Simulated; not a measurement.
# Li2CuO2, a composed functional: a self-consistent calculation at fixed positions

Program: an electronic-structure code (development build), plane waves with its own PAW datasets. The cell is strained, with displaced atoms. It was generated, and needn't be a real material.

## Input

Lengths are in Å, energies in eV and positions fractional. Keys for the starting density, mixing and convergence are left out.

```yaml
crystal:
  lattice:
    - [0.030481, 2.92773, -0.019799]
    - [3.727521, 0.038985, -0.016736]
    - [1.900466, 1.515837, -4.742459]
  atoms:
    - { symbol: Li, position: [0.281464, 0.776705, 0.430551], spin: 0.0 }
    - { symbol: Li, position: [0.729525, 0.191989, 0.573629], spin: 0.0 }
    - { symbol: Cu, position: [0.028759, 0.499144, 0.027672], spin: 1.0 }
    - { symbol: O, position: [0.378049, 0.355327, 0.278808], spin: 0.0 }
    - { symbol: O, position: [0.631048, 0.61258, 0.719468], spin: 0.0 }
kpoints:
  mp_grid: { grid: [6, 5, 4], shift: [0, 0, 0] }
magnetization:
  spin_polarized: true
scf:
  occupations: { method: fermi_dirac }
hamiltonian:
  pseudopotentials: { kind: paw }
  xc:
    exchange: pbe
    correlation: pbe
    exx: { coeff: 0.163, omega: 0.299 }
basis:
  ecutwfc: 420
```

## Result

- Free energy: -8170.3799 eV per cell, -1634.0760 eV per atom (its zero depends on the PAW datasets)
- Energy extrapolated to zero smearing: -8170.3799 eV per cell
- Valence electrons: 37
- k-points at the start of the run: 62
- Spin: collinear
- Total spin moment of the cell: about 1.0 μB

Electrons near each atom are the smooth valence density's integral over a sphere (radii in Å: Li 1.40, Cu 1.40, O 0.95). The spheres may overlap, only waves up to 11 Å⁻¹ are summed, and the values aren't ionic charges. The spin moments are the program's own, from other spheres that don't overlap.

| Atom | Electrons | Spin moment, μB |
|---|---|---|
| Li 1 | 3.60 | 0.00 |
| Li 2 | 3.59 | 0.00 |
| Cu 3 | 19.07 | 0.65 |
| O 4 | 5.75 | 0.16 |
| O 5 | 5.68 | 0.17 |

Long-wave Fourier components of the smooth valence density, as its integral over the cell times exp(-iG·r), in electrons:

| h k l | d, Å | Re | Im |
|---|---|---|---|
| 0 0 1 | 4.724 | 10.2 | -2.80 |
| 0 1 1 | 3.477 | -20.1 | 1.99 |
| 0 1 0 | 3.456 | -21.0 | -0.66 |
| 1 0 1 | 2.807 | 7.13 | -4.70 |
| 1 0 0 | 2.785 | 7.07 | -2.33 |
| 0 1 2 | 2.416 | -7.24 | 4.99 |
| 0 1 -1 | 2.395 | -8.49 | -1.95 |
| 0 0 2 | 2.362 | 7.19 | -4.51 |
| 1 1 1 | 2.325 | -7.99 | 4.73 |
| 1 -1 0 | 2.279 | -8.43 | 1.83 |
| 1 0 2 | 2.159 | 18.7 | -6.33 |
| 1 0 -1 | 2.130 | 19.3 | -0.30 |
| 1 1 2 | 2.100 | -9.63 | 5.82 |
| 1 1 0 | 2.073 | -8.98 | 2.23 |

This state isn't known to be the ground state.
